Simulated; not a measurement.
# Ni2SrSb2, PBEsol: a self-consistent calculation at fixed positions

Program: an electronic-structure code (development build), plane waves with its own PAW datasets. The cell is strained, with displaced atoms. It was generated, and needn't be a real material.

## Input

Lengths are in Å, energies in eV and positions fractional. Keys for the starting density, mixing and convergence are left out.

```yaml
crystal:
  lattice:
    - [0.006232, 4.387883, 0.013634]
    - [4.272844, 0.006232, 0.022415]
    - [2.11246, 2.180587, -5.188413]
  atoms:
    - { symbol: Ni, position: [0.769157, 0.247878, 0.503761], spin: 2, spin_axis: [0.00067, -0.50597, 0.86255] }
    - { symbol: Ni, position: [0.252632, 0.765428, 0.497916], spin: 2, spin_axis: [0.08946, 0.9811, 0.17159] }
    - { symbol: Sr, position: [0.005298, 0.013374, 0.982345] }
    - { symbol: Sb, position: [0.325209, 0.377232, 0.257809] }
    - { symbol: Sb, position: [0.635669, 0.638097, 0.758027] }
kpoints:
  mp_grid: { grid: [5, 5, 4], shift: [0.5, 0.0, 0.5] }
magnetization:
  noncollinear: true
  spin_orbit: false
scf:
  occupations: { method: fermi_dirac }
hamiltonian:
  pseudopotentials: { kind: paw }
  xc: pbesol
basis:
  ecutwfc: 420
```

## Result

- Free energy: -27920.2958 eV per cell, -5584.0592 eV per atom (its zero depends on the PAW datasets)
- Energy extrapolated to zero smearing: -27920.2482 eV per cell
- Valence electrons: 76
- k-points at the start of the run: 50
- Spin: spinor wavefunctions, with every site's spin moment under 0.01 μB

Electrons near each atom are the smooth valence density's integral over a sphere (radii in Å: Ni 1.38, Sr 1.40, Sb 1.40). The spheres may overlap, only waves up to 11 Å⁻¹ are summed, and the values aren't ionic charges.

| Atom | Electrons |
|---|---|
| Ni 1 | 17.84 |
| Ni 2 | 17.75 |
| Sr 3 | 8.14 |
| Sb 4 | 13.49 |
| Sb 5 | 13.45 |

Long-wave Fourier components of the smooth valence density, as the integral over the cell of the density times exp(-iG·r), in electrons:

| h k l | d, Å | Re | Im |
|---|---|---|---|
| 0 0 1 | 5.206 | -25.2 | 0.99 |
| 1 0 0 | 4.053 | -4.32 | -1.81 |
| 1 0 1 | 4.034 | -14.0 | -0.68 |
| 0 1 0 | 3.967 | -6.92 | 0.13 |
| 0 1 1 | 3.938 | -10.7 | 1.75 |
| 1 1 1 | 3.066 | -5.08 | 3.61 |
| 1 -1 0 | 3.057 | -5.15 | 4.03 |
| 1 0 -1 | 2.730 | 16.5 | 1.80 |
| 1 0 2 | 2.714 | 15.4 | 0.79 |
| 0 1 -1 | 2.708 | 13.9 | -0.68 |
| 0 1 2 | 2.680 | 15.2 | -1.10 |
| 1 1 0 | 2.655 | 25.8 | -3.56 |
| 1 -1 1 | 2.640 | 31.5 | 0.10 |
| 1 -1 -1 | 2.632 | 26.8 | -1.33 |

This state isn't known to be the ground state.
